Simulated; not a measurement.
# Ge2EuRu2, a composed functional: a self-consistent calculation at fixed positions

Program: an electronic-structure code (development build), plane waves with its own PAW datasets. The cell is a known structure type with other elements put in, at an estimated volume. It was generated, and needn't be a real material.

## Input

Lengths are in Å, energies in eV and positions fractional. Keys for the starting density, mixing and convergence are left out.

```yaml
crystal:
  lattice:
    - [0.0, 4.3462473, 0.0]
    - [4.3462473, 0.0, 0.0]
    - [2.17312315, 2.17312315, -5.06688388]
  atoms:
    - { symbol: Ge, position: [0.375, 0.375, 0.25] }
    - { symbol: Ge, position: [0.625, 0.625, 0.75] }
    - { symbol: Eu, position: [0.0, 0.0, 0.0] }
    - { symbol: Ru, position: [0.75, 0.25, 0.5] }
    - { symbol: Ru, position: [0.25, 0.75, 0.5] }
kpoints:
  mp_grid: { grid: [5, 5, 4], shift: [0.0, 0.0, 0.0] }
magnetization:
  spin_polarized: false
scf:
  occupations: { method: cold, width: 0.2611 }
  lower_state_search: "off"
hamiltonian:
  pseudopotentials: { kind: paw }
  xc: { exchange: pbe, correlation: pbe }
basis:
  ecutwfc: 420
```

## Result

- Free energy: -29109.6853 eV per cell, -5821.9371 eV per atom (its zero depends on the PAW datasets)
- Energy extrapolated to zero smearing: -29109.5562 eV per cell
- Valence electrons: 77
- k-points at the start of the run: 33
- Spin: not polarised

Electrons near each atom are the smooth valence density's integral over a sphere (radii in Å: Ge 1.40, Eu 1.40, Ru 1.40). The spheres may overlap, only waves up to 11 Å⁻¹ are summed, and the values aren't ionic charges.

| Atom | Electrons |
|---|---|
| Ge 1 | 13.27 |
| Ge 2 | 13.27 |
| Eu 3 | 14.70 |
| Ru 4 | 15.17 |
| Ru 5 | 15.17 |

Long-wave Fourier components of the smooth valence density, as its integral over the cell times exp(-iG·r), in electrons:

| h k l | d, Å | Re | Im |
|---|---|---|---|
| 0 0 1 | 5.067 | -13.2 | 0.00 |
| 0 1 0 | 3.994 | -3.82 | 0.00 |
| 0 1 1 | 3.994 | -3.82 | 0.00 |
| 1 0 0 | 3.994 | -3.82 | 0.00 |
| 1 0 1 | 3.994 | -3.82 | 0.00 |
| 1 1 1 | 3.073 | 9.64 | 0.00 |
| 1 -1 0 | 3.073 | 9.64 | 0.00 |
| 0 1 2 | 2.667 | 21.3 | 0.00 |
| 0 1 -1 | 2.667 | 21.3 | 0.00 |
| 1 0 2 | 2.667 | 21.3 | 0.00 |
| 1 0 -1 | 2.667 | 21.3 | 0.00 |
| 1 1 0 | 2.628 | 25.3 | 0.00 |
| 1 1 2 | 2.628 | 25.3 | 0.00 |
| 1 -1 1 | 2.628 | 25.3 | 0.00 |

This state isn't known to be the ground state.
